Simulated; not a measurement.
# As2IO4Lu, BLYP: a self-consistent calculation at fixed positions

Program: an electronic-structure code (development build), plane waves with its own PAW datasets. The cell is a known structure type with other elements put in, at an estimated volume. It was generated, and needn't be a real material.

## Input

Lengths are in Å, energies in eV and positions fractional. Keys for the starting density, mixing and convergence are left out.

```yaml
crystal:
  lattice:
    - [3.696345, 0.0, 0.0]
    - [0.0, 3.696345, 0.0]
    - [0.0, 0.0, 9.112705]
  atoms:
    - { symbol: As, position: [0.5, 0.5, 0.7428] }
    - { symbol: As, position: [0.5, 0.5, 0.2572] }
    - { symbol: I, position: [0.0, 0.0, 0.5] }
    - { symbol: O, position: [0.5, 0.0, 0.86] }
    - { symbol: O, position: [0.0, 0.5, 0.86] }
    - { symbol: O, position: [0.5, 0.0, 0.14] }
    - { symbol: O, position: [0.0, 0.5, 0.14] }
    - { symbol: Lu, position: [0.0, 0.0, 0.0] }
kpoints:
  mp_grid: { grid: [5, 5, 2], shift: [0.0, 0.0, 0.5] }
magnetization:
  spin_polarized: false
scf:
  occupations: { method: fermi_dirac, width: 0.0383 }
  lower_state_search: "off"
hamiltonian:
  pseudopotentials: { kind: paw }
  xc: blyp
total_charge: -1
basis:
  ecutwfc: 420
```

## Result

- Free energy: -34287.5268 eV per cell, -4285.9409 eV per atom (its zero depends on the PAW datasets)
- Energy extrapolated to zero smearing: -34287.5221 eV per cell
- Valence electrons: 97
- k-points at the start of the run: 6
- Spin: not polarised

Electrons near each atom are the smooth valence density's integral over a sphere (radii in Å: As 1.40, I 1.40, O 0.95, Lu 1.40). The spheres may overlap, only waves up to 11 Å⁻¹ are summed, and the values aren't ionic charges.

| Atom | Electrons |
|---|---|
| As 1 | 13.93 |
| As 2 | 13.93 |
| I 3 | 15.24 |
| O 4 | 5.73 |
| O 5 | 5.73 |
| O 6 | 5.73 |
| O 7 | 5.73 |
| Lu 8 | 23.31 |

Long-wave Fourier components of the smooth valence density, as its integral over the cell times exp(-iG·r), in electrons:

| h k l | d, Å | Re | Im |
|---|---|---|---|
| 0 0 1 | 9.113 | 21.4 | 0.00 |
| 0 0 2 | 4.556 | 5.85 | 0.00 |
| 0 1 0 | 3.696 | 8.73 | 0.00 |
| 1 0 0 | 3.696 | 8.73 | 0.00 |
| 0 1 1 | 3.425 | 8.29 | 0.00 |
| 0 1 -1 | 3.425 | 8.29 | 0.00 |
| 1 0 1 | 3.425 | 8.29 | 0.00 |
| 1 0 -1 | 3.425 | 8.29 | 0.00 |
| 0 0 3 | 3.038 | -6.12 | 0.00 |
| 0 1 2 | 2.870 | 45.8 | 0.00 |
| 0 1 -2 | 2.870 | 45.8 | 0.00 |
| 1 0 2 | 2.870 | 45.8 | 0.00 |
| 1 0 -2 | 2.870 | 45.8 | 0.00 |
| 1 1 0 | 2.614 | 26.5 | 0.00 |

This state isn't known to be the ground state.
